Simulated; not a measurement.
# BeRh2, a composed functional +U: a self-consistent calculation at fixed positions

Program: an electronic-structure code (development build), plane waves with its own PAW datasets. The cell is a known structure type with other elements put in, at an estimated volume. It was generated, and needn't be a real material.

## Input

Lengths are in Å, energies in eV and positions fractional. Keys for the starting density, mixing and convergence are left out.

```yaml
crystal:
  lattice:
    - [2.911605, 0.0, 0.0]
    - [-1.455802, 2.521527, 0.0]
    - [0.0, 0.0, 4.773352]
  atoms:
    - { symbol: Be, position: [0.0, 0.0, 0.0] }
    - { symbol: Rh, position: [0.33333, 0.66667, 0.25] }
    - { symbol: Rh, position: [0.66667, 0.33333, 0.75] }
kpoints:
  mp_grid: { grid: [7, 7, 4], shift: [0.0, 0.0, 0.5] }
magnetization:
  spin_polarized: false
scf:
  occupations: { method: fermi_dirac }
  lower_state_search: "off"
hamiltonian:
  pseudopotentials: { kind: paw }
  xc: { exchange: { pbe: 0.75, rpw86: 0.25 }, correlation: pbe }
  hubbard: { projectors: atomic, sites: [{ species: Rh, l: d, u_eff: 2.83 }] }
basis:
  ecutwfc: 420
```

## Result

- Free energy: -12917.6505 eV per cell, -4305.8835 eV per atom (its zero depends on the PAW datasets)
- Energy extrapolated to zero smearing: -12917.5908 eV per cell
- Valence electrons: 36
- k-points at the start of the run: 24
- Spin: not polarised

Electrons near each atom are the smooth valence density's integral over a sphere (radii in Å: Be 1.31, Rh 1.40). The spheres may overlap, only waves up to 11 Å⁻¹ are summed, and the values aren't ionic charges.

| Atom | Electrons |
|---|---|
| Be 1 | 4.14 |
| Rh 2 | 16.55 |
| Rh 3 | 16.55 |

Eigenvalues of the Hubbard occupation matrices (for one spin):

- Rh 2 4d: 0.87 0.88 0.88 0.94 0.94
- Rh 3 4d: 0.87 0.88 0.88 0.94 0.94

Long-wave Fourier components of the smooth valence density, as its integral over the cell times exp(-iG·r), in electrons:

| h k l | d, Å | Re | Im |
|---|---|---|---|
| 0 0 1 | 4.773 | 1.33 | 0.00 |
| 0 1 0 | 2.522 | -8.67 | 0.00 |
| 1 0 0 | 2.522 | -8.67 | 0.00 |
| 1 -1 0 | 2.522 | -8.67 | 0.00 |
| 0 0 2 | 2.387 | -16.7 | 0.00 |
| 0 1 1 | 2.230 | 13.7 | 0.00 |
| 0 1 -1 | 2.230 | -13.4 | 0.00 |
| 1 0 1 | 2.230 | -13.4 | 0.00 |
| 1 0 -1 | 2.230 | 13.7 | 0.00 |
| 1 -1 1 | 2.230 | 13.7 | 0.00 |
| 1 -1 -1 | 2.230 | -13.4 | 0.00 |
| 0 1 2 | 1.733 | 5.22 | 0.00 |
| 0 1 -2 | 1.733 | 5.18 | 0.00 |
| 1 0 2 | 1.733 | 5.18 | 0.00 |

This state isn't known to be the ground state.
